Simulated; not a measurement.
# O6Cs6Cu6, PBE: a self-consistent calculation at fixed positions

Program: an electronic-structure code (development build), plane waves with its own PAW datasets. The cell is a slab in vacuum. It was generated, and needn't be a real material.

## Input

Lengths are in Å, energies in eV and positions fractional. Keys for the starting density, mixing and convergence are left out.

```yaml
crystal:
  lattice:
    - [5.923041, 0.0, 0.0]
    - [-0.000542, -5.107066, 0.0]
    - [0.0, 0.0, 25.176812]
  atoms:
    - { symbol: O, position: [0.243144, 0.735596, 0.048041] }
    - { symbol: O, position: [0.743109, 0.747902, 0.251458] }
    - { symbol: O, position: [0.27841, 0.764287, 0.457025] }
    - { symbol: O, position: [0.265921, 0.253877, 0.157826] }
    - { symbol: O, position: [0.721134, 0.248955, 0.354272] }
    - { symbol: O, position: [0.249285, 0.265714, 0.569361] }
    - { symbol: Cs, position: [0.749525, 0.735054, 0.034589] }
    - { symbol: Cs, position: [0.226315, 0.746304, 0.234739] }
    - { symbol: Cs, position: [0.765505, 0.732477, 0.436966] }
    - { symbol: Cs, position: [0.734554, 0.262536, 0.171877] }
    - { symbol: Cs, position: [0.267184, 0.279625, 0.37902] }
    - { symbol: Cs, position: [0.745256, 0.24235, 0.578504] }
    - { symbol: Cu, position: [0.252967, 0.971765, 0.105672] }
    - { symbol: Cu, position: [0.74762, 0.038918, 0.309057] }
    - { symbol: Cu, position: [0.266419, 0.010666, 0.508235] }
    - { symbol: Cu, position: [0.265573, 0.518643, 0.097086] }
    - { symbol: Cu, position: [0.769995, 0.498359, 0.304413] }
    - { symbol: Cu, position: [0.239649, 0.456333, 0.510047] }
kpoints:
  mp_grid: { grid: [3, 4, 1], shift: [0.5, 0.0, 0.0] }
magnetization:
  spin_polarized: false
scf:
  occupations: { method: fermi_dirac }
  lower_state_search: "off"
hamiltonian:
  pseudopotentials: { kind: paw }
  xc: pbe
basis:
  ecutwfc: 420
```

## Result

- Free energy: -77178.9976 eV per cell, -4287.7221 eV per atom (its zero depends on the PAW datasets)
- Energy extrapolated to zero smearing: -77178.9875 eV per cell
- Valence electrons: 204
- k-points at the start of the run: 7
- Spin: not polarised

Electrons near each atom are the smooth valence density's integral over a sphere (radii in Å: O 0.95, Cs 1.40, Cu 1.40). The spheres may overlap, only waves up to 11 Å⁻¹ are summed, and the values aren't ionic charges.

| Atom | Electrons |
|---|---|
| O 1 | 5.71 |
| O 2 | 5.57 |
| O 3 | 5.59 |
| O 4 | 5.55 |
| O 5 | 5.87 |
| O 6 | 5.59 |
| Cs 7 | 6.69 |
| Cs 8 | 6.70 |
| Cs 9 | 6.70 |
| Cs 10 | 6.70 |
| Cs 11 | 6.73 |
| Cs 12 | 6.69 |
| Cu 13 | 18.83 |
| Cu 14 | 19.71 |
| Cu 15 | 18.96 |
| Cu 16 | 19.35 |
| Cu 17 | 19.18 |
| Cu 18 | 18.95 |

Long-wave Fourier components of the smooth valence density, as its integral over the cell times exp(-iG·r), in electrons:

| h k l | d, Å | Re | Im |
|---|---|---|---|
| 0 0 1 | 25.177 | -35.2 | -96.3 |
| 0 0 2 | 12.588 | 29.3 | -24.8 |
| 0 0 3 | 8.392 | -20.7 | -12.9 |
| 0 0 4 | 6.294 | 9.66 | -62.8 |
| 1 0 0 | 5.923 | -3.29 | -34.1 |
| 1 0 1 | 5.766 | 14.1 | -4.29 |
| 1 0 -1 | 5.766 | -14.7 | -5.94 |
| 1 0 2 | 5.359 | -64.7 | -70.9 |
| 1 0 -2 | 5.359 | 58.6 | -75.4 |
| 0 1 0 | 5.107 | -3.42 | -5.05 |
| 0 0 5 | 5.035 | -74.7 | 13.1 |
| 0 1 1 | 5.005 | 2.59 | 25.7 |
| 0 1 -1 | 5.005 | -6.09 | 22.5 |
| 1 0 3 | 4.839 | -42.9 | 84.7 |

This state isn't known to be the ground state.
